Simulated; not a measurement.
# Si2TmAl2, a composed functional: a self-consistent calculation at fixed positions

Program: an electronic-structure code (development build), plane waves with its own PAW datasets. The cell is a known structure type with other elements put in, at an estimated volume. It was generated, and needn't be a real material.

## Input

Lengths are in Å, energies in eV and positions fractional. Keys for the starting density, mixing and convergence are left out.

```yaml
crystal:
  lattice:
    - [4.142126, 0.0, 0.0]
    - [-2.071063, 3.58719, 0.0]
    - [0.0, 0.0, 6.501703]
  atoms:
    - { symbol: Si, position: [0.3333, 0.6667, 0.2585] }
    - { symbol: Si, position: [0.6667, 0.3333, 0.7415] }
    - { symbol: Tm, position: [0.0, 0.0, 0.0] }
    - { symbol: Al, position: [0.3333, 0.6667, 0.6459] }
    - { symbol: Al, position: [0.6667, 0.3333, 0.3541] }
kpoints:
  mp_grid: { grid: [5, 5, 3], shift: [0.0, 0.0, 0.0] }
magnetization:
  spin_polarized: false
scf:
  occupations: { method: cold, width: 0.019 }
  lower_state_search: "off"
hamiltonian:
  pseudopotentials: { kind: paw }
  xc: { exchange: { rpbe: 0.62, slater: 0.38 }, correlation: pbe }
basis:
  ecutwfc: 420
```

## Result

- Free energy: -15096.6766 eV per cell, -3019.3353 eV per atom (its zero depends on the PAW datasets)
- Energy extrapolated to zero smearing: -15096.6766 eV per cell
- Valence electrons: 37
- k-points at the start of the run: 24
- Spin: not polarised

Electrons near each atom are the smooth valence density's integral over a sphere (radii in Å: Si 1.40, Tm 1.40, Al 1.40). The spheres may overlap, only waves up to 11 Å⁻¹ are summed, and the values aren't ionic charges.

| Atom | Electrons |
|---|---|
| Si 1 | 3.55 |
| Si 2 | 3.55 |
| Tm 3 | 20.95 |
| Al 4 | 2.24 |
| Al 5 | 2.24 |

Long-wave Fourier components of the smooth valence density, as its integral over the cell times exp(-iG·r), in electrons:

| h k l | d, Å | Re | Im |
|---|---|---|---|
| 0 0 1 | 6.502 | 17.9 | 0.00 |
| 0 1 0 | 3.587 | 14.7 | 0.00 |
| 1 0 0 | 3.587 | 14.7 | 0.00 |
| 1 -1 0 | 3.587 | 14.7 | 0.00 |
| 0 0 2 | 3.251 | 13.4 | 0.00 |
| 0 1 1 | 3.141 | 17.9 | 0.00 |
| 0 1 -1 | 3.141 | 15.2 | 0.00 |
| 1 0 1 | 3.141 | 15.2 | 0.00 |
| 1 0 -1 | 3.141 | 17.9 | 0.00 |
| 1 -1 1 | 3.141 | 17.9 | 0.00 |
| 1 -1 -1 | 3.141 | 15.2 | 0.00 |
| 0 1 2 | 2.409 | 14.1 | 0.00 |
| 0 1 -2 | 2.409 | 14.1 | 0.00 |
| 1 0 2 | 2.409 | 14.1 | 0.00 |

This state isn't known to be the ground state.
